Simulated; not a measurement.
# NaS4Hg, a composed functional: a self-consistent calculation at fixed positions

Program: an electronic-structure code (development build), plane waves with its own PAW datasets. The cell is a known structure type with other elements put in, at an estimated volume. It was generated, and needn't be a real material.

## Input

Lengths are in Å, energies in eV and positions fractional. Keys for the starting density, mixing and convergence are left out.

```yaml
crystal:
  lattice:
    - [0.0, 0.0, 4.26237]
    - [5.650348, -5.650348, 2.131185]
    - [5.650348, 5.650348, -2.131185]
  atoms:
    - { symbol: Na, position: [0.0, 0.0, 0.0] }
    - { symbol: S, position: [0.424, 0.014, 0.282] }
    - { symbol: S, position: [0.562, 0.282, 0.986] }
    - { symbol: S, position: [0.156, 0.986, 0.718] }
    - { symbol: S, position: [0.858, 0.718, 0.014] }
    - { symbol: Hg, position: [0.75, 0.5, 0.5] }
kpoints:
  mp_grid: { grid: [5, 3, 3], shift: [0.0, 0.0, 0.0] }
magnetization:
  spin_polarized: false
scf:
  occupations: { method: fermi_dirac }
  lower_state_search: "off"
hamiltonian:
  pseudopotentials: { kind: paw }
  xc:
    exchange: { pbe: { weight: 1.0, kappa: 1.023, mu: 0.1861 } }
    correlation: pbesol
basis:
  ecutwfc: 420
```

## Result

- Free energy: -18852.4948 eV per cell, -3142.0825 eV per atom (its zero depends on the PAW datasets)
- Energy extrapolated to zero smearing: -18852.2123 eV per cell
- Valence electrons: 53
- k-points at the start of the run: 23
- Spin: not polarised

Electrons near each atom are the smooth valence density's integral over a sphere (radii in Å: Na 1.40, S 1.32, Hg 1.40). The spheres may overlap, only waves up to 11 Å⁻¹ are summed, and the values aren't ionic charges.

| Atom | Electrons |
|---|---|
| Na 1 | 8.47 |
| S 2 | 4.77 |
| S 3 | 4.77 |
| S 4 | 4.77 |
| S 5 | 4.77 |
| Hg 6 | 18.42 |

Long-wave Fourier components of the smooth valence density, as its integral over the cell times exp(-iG·r), in electrons:

| h k l | d, Å | Re | Im |
|---|---|---|---|
| 0 0 1 | 7.991 | -1.63 | 0.00 |
| 0 1 0 | 7.991 | -1.63 | 0.00 |
| 0 1 1 | 5.650 | 21.5 | 0.00 |
| 0 1 -1 | 5.650 | 21.5 | 0.00 |
| 0 0 2 | 3.995 | 22.9 | 0.00 |
| 0 2 0 | 3.995 | 22.9 | 0.00 |
| 1 0 0 | 3.988 | 5.06 | 14.6 |
| 1 0 -1 | 3.988 | 5.06 | -14.6 |
| 1 1 0 | 3.988 | 5.06 | -14.6 |
| 1 1 -1 | 3.988 | 5.06 | 14.6 |
| 0 1 -2 | 3.574 | -15.6 | 0.00 |
| 0 2 -1 | 3.574 | -13.0 | 0.00 |
| 0 1 2 | 3.574 | -13.0 | 0.00 |
| 0 2 1 | 3.574 | -15.6 | 0.00 |

This state isn't known to be the ground state.
